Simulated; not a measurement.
# Co2C4, r2SCAN: a self-consistent calculation at fixed positions

Program: an electronic-structure code (development build), plane waves with its own PAW datasets. The cell is a known structure type with other elements put in, at an estimated volume. It was generated, and needn't be a real material.

## Input

Lengths are in Å, energies in eV and positions fractional. Keys for the starting density, mixing and convergence are left out.

```yaml
crystal:
  lattice:
    - [-2.537522, 2.537522, 2.235502]
    - [2.537522, -2.537522, 2.235502]
    - [2.537522, 2.537522, -2.235502]
  atoms:
    - { symbol: Co, position: [0.25, 0.25, 0.0] }
    - { symbol: Co, position: [0.75, 0.75, 0.0] }
    - { symbol: C, position: [0.6744, 0.1744, 0.8488] }
    - { symbol: C, position: [0.1744, 0.3256, 0.5] }
    - { symbol: C, position: [0.3256, 0.8256, 0.1512] }
    - { symbol: C, position: [0.8256, 0.6744, 0.5] }
kpoints:
  mp_grid: { grid: [5, 5, 5], shift: [0.5, 0.5, 0.5] }
magnetization:
  spin_polarized: false
scf:
  occupations: { method: fermi_dirac }
  lower_state_search: "off"
hamiltonian:
  pseudopotentials: { kind: paw }
  xc: r2scan
basis:
  ecutwfc: 500
```

## Result

- Free energy: -11254.7070 eV per cell, -1875.7845 eV per atom (its zero depends on the PAW datasets)
- Energy extrapolated to zero smearing: -11254.6401 eV per cell
- Valence electrons: 50
- k-points at the start of the run: 18
- Spin: not polarised

Electrons near each atom are the smooth valence density's integral over a sphere (radii in Å: Co 1.39, C 1.06). The spheres may overlap, only waves up to 11 Å⁻¹ are summed, and the values aren't ionic charges.

| Atom | Electrons |
|---|---|
| Co 1 | 17.35 |
| Co 2 | 17.35 |
| C 3 | 3.30 |
| C 4 | 3.30 |
| C 5 | 3.30 |
| C 6 | 3.30 |

Long-wave Fourier components of the smooth valence density, as its integral over the cell times exp(-iG·r), in electrons:

| h k l | d, Å | Re | Im |
|---|---|---|---|
| 0 0 1 | 3.589 | 24.9 | 0.00 |
| 1 -1 0 | 3.589 | 24.9 | 0.00 |
| 1 -1 1 | 2.538 | 18.9 | 0.00 |
| 1 -1 -1 | 2.538 | 18.9 | 0.00 |
| 1 1 -1 | 2.236 | -15.3 | 0.00 |
| 0 1 1 | 2.024 | 3.20 | 0.00 |
| 0 1 -2 | 2.024 | -3.20 | 0.00 |
| 1 0 1 | 2.024 | -3.20 | 0.00 |
| 1 0 -2 | 2.024 | 3.20 | 0.00 |
| 1 -2 0 | 2.024 | -3.20 | 0.00 |
| 1 -2 1 | 2.024 | 3.20 | 0.00 |
| 2 -1 0 | 2.024 | 3.20 | 0.00 |
| 2 -1 -1 | 2.024 | -3.20 | 0.00 |
| 0 2 -1 | 1.897 | -19.0 | 0.00 |

This state isn't known to be the ground state.
